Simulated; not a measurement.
# Rb3Rh3O9, PBE: a self-consistent calculation at fixed positions

Program: an electronic-structure code (development build), plane waves with its own PAW datasets. The cell is a known structure type with other elements put in, at an estimated volume. It was generated, and needn't be a real material.

## Input

Lengths are in Å, energies in eV and positions fractional. Keys for the starting density, mixing and convergence are left out.

```yaml
crystal:
  lattice:
    - [2.981247, 5.163668, 0.0]
    - [-2.981247, 5.163668, 0.0]
    - [0.0, -3.442446, 7.466326]
  atoms:
    - { symbol: Rb, position: [0.0, 0.0, 0.0] }
    - { symbol: Rh, position: [0.5, 0.5, 0.5] }
    - { symbol: Rb, position: [0.218, 0.218, 0.654] }
    - { symbol: Rb, position: [0.782, 0.782, 0.346] }
    - { symbol: O, position: [0.5, 0.5, 0.0] }
    - { symbol: O, position: [0.0, 0.5, 0.0] }
    - { symbol: O, position: [0.5, 0.0, 0.0] }
    - { symbol: Rh, position: [0.367, 0.367, 0.101] }
    - { symbol: Rh, position: [0.633, 0.633, 0.899] }
    - { symbol: O, position: [0.7335, 0.1995, 0.6665] }
    - { symbol: O, position: [0.7335, 0.7335, 0.6665] }
    - { symbol: O, position: [0.1995, 0.7335, 0.6665] }
    - { symbol: O, position: [0.2665, 0.8005, 0.3335] }
    - { symbol: O, position: [0.8005, 0.2665, 0.3335] }
    - { symbol: O, position: [0.2665, 0.2665, 0.3335] }
kpoints:
  mp_grid: { grid: [4, 4, 3], shift: [0.5, 0.5, 0.0] }
magnetization:
  spin_polarized: false
scf:
  occupations: { method: gaussian, width: 0.0452 }
  lower_state_search: "off"
hamiltonian:
  pseudopotentials: { kind: paw }
  xc: pbe
basis:
  ecutwfc: 420
```

## Result

- Free energy: -34101.2528 eV per cell, -2273.4169 eV per atom (its zero depends on the PAW datasets)
- Energy extrapolated to zero smearing: -34101.2397 eV per cell
- Valence electrons: 132
- k-points at the start of the run: 16
- Spin: not polarised

Electrons near each atom are the smooth valence density's integral over a sphere (radii in Å: Rb 1.40, Rh 1.40, O 0.95). The spheres may overlap, only waves up to 11 Å⁻¹ are summed, and the values aren't ionic charges.

| Atom | Electrons |
|---|---|
| Rb 1 | 7.50 |
| Rh 2 | 15.85 |
| Rb 3 | 7.50 |
| Rb 4 | 7.50 |
| O 5 | 5.66 |
| O 6 | 5.67 |
| O 7 | 5.67 |
| Rh 8 | 16.54 |
| Rh 9 | 16.54 |
| O 10 | 5.35 |
| O 11 | 5.35 |
| O 12 | 5.35 |
| O 13 | 5.35 |
| O 14 | 5.35 |
| O 15 | 5.35 |

Long-wave Fourier components of the smooth valence density, as its integral over the cell times exp(-iG·r), in electrons:

| h k l | d, Å | Re | Im |
|---|---|---|---|
| 0 0 1 | 7.466 | 8.11 | 0.00 |
| 0 1 0 | 5.032 | -27.7 | 0.00 |
| 1 0 0 | 5.032 | -27.7 | 0.00 |
| 1 1 -1 | 5.032 | -27.7 | 0.00 |
| 0 1 -1 | 4.689 | 9.31 | 0.00 |
| 1 0 -1 | 4.689 | 9.31 | 0.00 |
| 1 1 0 | 4.689 | 9.30 | 0.00 |
| 1 1 -2 | 3.796 | -13.3 | 0.00 |
| 0 1 1 | 3.796 | -13.3 | 0.00 |
| 1 0 1 | 3.796 | -13.3 | 0.00 |
| 0 0 2 | 3.733 | 20.7 | 0.00 |
| 0 1 -2 | 3.384 | -0.62 | 0.00 |
| 1 0 -2 | 3.384 | -0.62 | 0.00 |
| 1 1 1 | 3.384 | -0.62 | 0.00 |

This state isn't known to be the ground state.
